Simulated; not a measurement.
# Ru4Nb4, r2SCAN: a self-consistent calculation at fixed positions

Program: an electronic-structure code (development build), plane waves with its own PAW datasets. The cell is a crystal's, with a point defect. It was generated, and needn't be a real material.

## Input

Lengths are in Å, energies in eV and positions fractional. Keys for the starting density, mixing and convergence are left out.

```yaml
crystal:
  lattice:
    - [3.145938, 3.111699, -3.497551]
    - [-3.139273, 3.094334, 3.487966]
    - [3.106727, -0.002017, 3.460618]
  atoms:
    - { symbol: Ru, position: [0.24918, 0.236896, 0.502981] }
    - { symbol: Ru, position: [0.743921, 0.739859, 0.514594] }
    - { symbol: Ru, position: [0.504021, 0.014039, 0.989382] }
    - { symbol: Nb, position: [0.999819, 0.501774, 0.005146] }
    - { symbol: Nb, position: [0.976422, 0.994767, 0.015714] }
    - { symbol: Nb, position: [0.507216, 0.485015, 0.990262] }
    - { symbol: Ru, position: [0.741813, 0.245834, 0.501851] }
    - { symbol: Nb, position: [0.251738, 0.737696, 0.477616] }
kpoints:
  mp_grid: { grid: [4, 4, 4], shift: [0.5, 0.0, 0.5] }
magnetization:
  spin_polarized: false
scf:
  occupations: { method: gaussian, width: 0.0211 }
  lower_state_search: "off"
hamiltonian:
  pseudopotentials: { kind: paw }
  xc: r2scan
basis:
  ecutwfc: 500
```

## Result

- Free energy: -41817.2169 eV per cell, -5227.1521 eV per atom (its zero depends on the PAW datasets)
- Energy extrapolated to zero smearing: -41817.2155 eV per cell
- Valence electrons: 116
- k-points at the start of the run: 32
- Spin: not polarised

Electrons near each atom are the smooth valence density's integral over a sphere (radii in Å: Ru 1.40, Nb 1.40). The spheres may overlap, only waves up to 11 Å⁻¹ are summed, and the values aren't ionic charges.

| Atom | Electrons |
|---|---|
| Ru 1 | 15.14 |
| Ru 2 | 15.17 |
| Ru 3 | 15.18 |
| Nb 4 | 11.53 |
| Nb 5 | 11.35 |
| Nb 6 | 11.38 |
| Ru 7 | 15.09 |
| Nb 8 | 11.34 |

Long-wave Fourier components of the smooth valence density, as its integral over the cell times exp(-iG·r), in electrons:

| h k l | d, Å | Re | Im |
|---|---|---|---|
| 1 0 0 | 5.178 | -4.44 | 5.46 |
| 0 1 0 | 5.161 | 2.89 | -4.86 |
| 1 -1 0 | 4.672 | -0.19 | -1.96 |
| 0 0 1 | 4.624 | -6.23 | 0.38 |
| 1 0 -1 | 3.555 | -0.10 | 1.03 |
| 0 1 1 | 3.548 | 3.66 | 1.63 |
| 1 -1 -1 | 3.477 | -6.72 | -1.73 |
| 1 0 1 | 3.352 | -4.01 | -3.51 |
| 0 1 -1 | 3.348 | 2.51 | 2.08 |
| 1 -1 1 | 3.124 | -5.81 | 1.06 |
| 1 1 0 | 3.103 | -5.96 | 2.15 |
| 2 -1 0 | 2.788 | 3.24 | 0.24 |
| 1 -2 0 | 2.780 | -0.92 | -2.22 |
| 2 0 0 | 2.589 | -5.60 | -0.68 |

This state isn't known to be the ground state.
